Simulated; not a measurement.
# Nd4Cu4Si4, PBE: a self-consistent calculation at fixed positions

Program: an electronic-structure code (development build), plane waves with its own PAW datasets. The cell matches entry 1542215 of the Crystallography Open Database, at 1.025 times its volume per atom.

## Input

Lengths are in Å, energies in eV and positions fractional. Keys for the starting density, mixing and convergence are left out.

```yaml
crystal:
  lattice:
    - [2.12224302, 3.67583581, 0.0]
    - [-2.12224302, 3.67583581, 7.88607359]
    - [4.24448604, 0.0, 7.88607359]
  atoms:
    - { symbol: Nd, position: [0.0, 0.0, 0.0], spin: 3.0 }
    - { symbol: Nd, position: [0.5, 0.5, 0.5], spin: -3.0 }
    - { symbol: Nd, position: [0.25, 0.75, 0.75], spin: 3.0 }
    - { symbol: Nd, position: [0.75, 0.25, 0.25], spin: -3.0 }
    - { symbol: Cu, position: [0.375, 0.2917, 0.9583], spin: 1.0 }
    - { symbol: Cu, position: [0.875, 0.7917, 0.4583], spin: -1.0 }
    - { symbol: Cu, position: [0.12495, 0.20835, 0.54165], spin: 1.0 }
    - { symbol: Cu, position: [0.62495, 0.70835, 0.04165], spin: -1.0 }
    - { symbol: Si, position: [0.125, 0.5417, 0.2083], spin: 0.0 }
    - { symbol: Si, position: [0.625, 0.0417, 0.7083], spin: 0.0 }
    - { symbol: Si, position: [0.37495, 0.95835, 0.29165], spin: 0.0 }
    - { symbol: Si, position: [0.87495, 0.45835, 0.79165], spin: 0.0 }
kpoints:
  mp_grid: { grid: [5, 3, 3], shift: [0.5, 0.0, 0.0] }
magnetization:
  spin_polarized: true
scf:
  occupations: { method: fermi_dirac }
hamiltonian:
  pseudopotentials: { kind: paw }
  xc: pbe
basis:
  ecutwfc: 420
```

## Result

- Free energy: -58374.8431 eV per cell, -4864.5703 eV per atom (its zero depends on the PAW datasets)
- Energy extrapolated to zero smearing: -58374.6544 eV per cell
- Valence electrons: 148
- k-points at the start of the run: 23
- Spin: collinear
- Total spin moment of the cell: about 0.0 μB

Electrons near each atom are the smooth valence density's integral over a sphere (radii in Å: Nd 1.40, Cu 1.40, Si 1.40). The spheres may overlap, only waves up to 11 Å⁻¹ are summed, and the values aren't ionic charges. The spin moments are the program's own, from other spheres that don't overlap.

| Atom | Electrons | Spin moment, μB |
|---|---|---|
| Nd 1 | 11.55 | 3.20 |
| Nd 2 | 11.55 | -3.20 |
| Nd 3 | 11.55 | 3.20 |
| Nd 4 | 11.55 | -3.20 |
| Cu 5 | 18.64 | 0.00 |
| Cu 6 | 18.64 | 0.00 |
| Cu 7 | 18.64 | 0.00 |
| Cu 8 | 18.64 | 0.00 |
| Si 9 | 3.42 | 0.01 |
| Si 10 | 3.42 | -0.01 |
| Si 11 | 3.42 | 0.00 |
| Si 12 | 3.42 | 0.00 |

Long-wave Fourier components of the smooth valence density, as its integral over the cell times exp(-iG·r), in electrons:

| h k l | d, Å | Re | Im |
|---|---|---|---|
| 0 2 2 | 3.943 | -37.6 | 0.00 |
| 1 1 0 | 3.676 | -2.47 | 0.00 |
| 0 1 -1 | 3.676 | -2.50 | 0.01 |
| 1 0 1 | 3.676 | -2.49 | -0.01 |
| 1 0 -1 | 3.332 | -47.6 | 0.00 |
| 1 2 1 | 3.332 | 47.6 | 0.00 |
| 0 0 2 | 3.332 | 47.6 | 0.02 |
| 0 2 0 | 3.332 | -47.6 | 0.02 |
| 1 1 2 | 3.332 | -47.6 | -0.02 |
| 1 -1 0 | 3.332 | 47.6 | 0.02 |
| 1 3 2 | 2.689 | 51.6 | 0.00 |
| 1 -1 -2 | 2.689 | 51.6 | 0.00 |
| 0 1 3 | 2.689 | 51.6 | 0.01 |
| 0 3 1 | 2.689 | 51.6 | -0.01 |

This state isn't known to be the ground state. An open f shell has many self-consistent states, and a run often ends in a higher one.
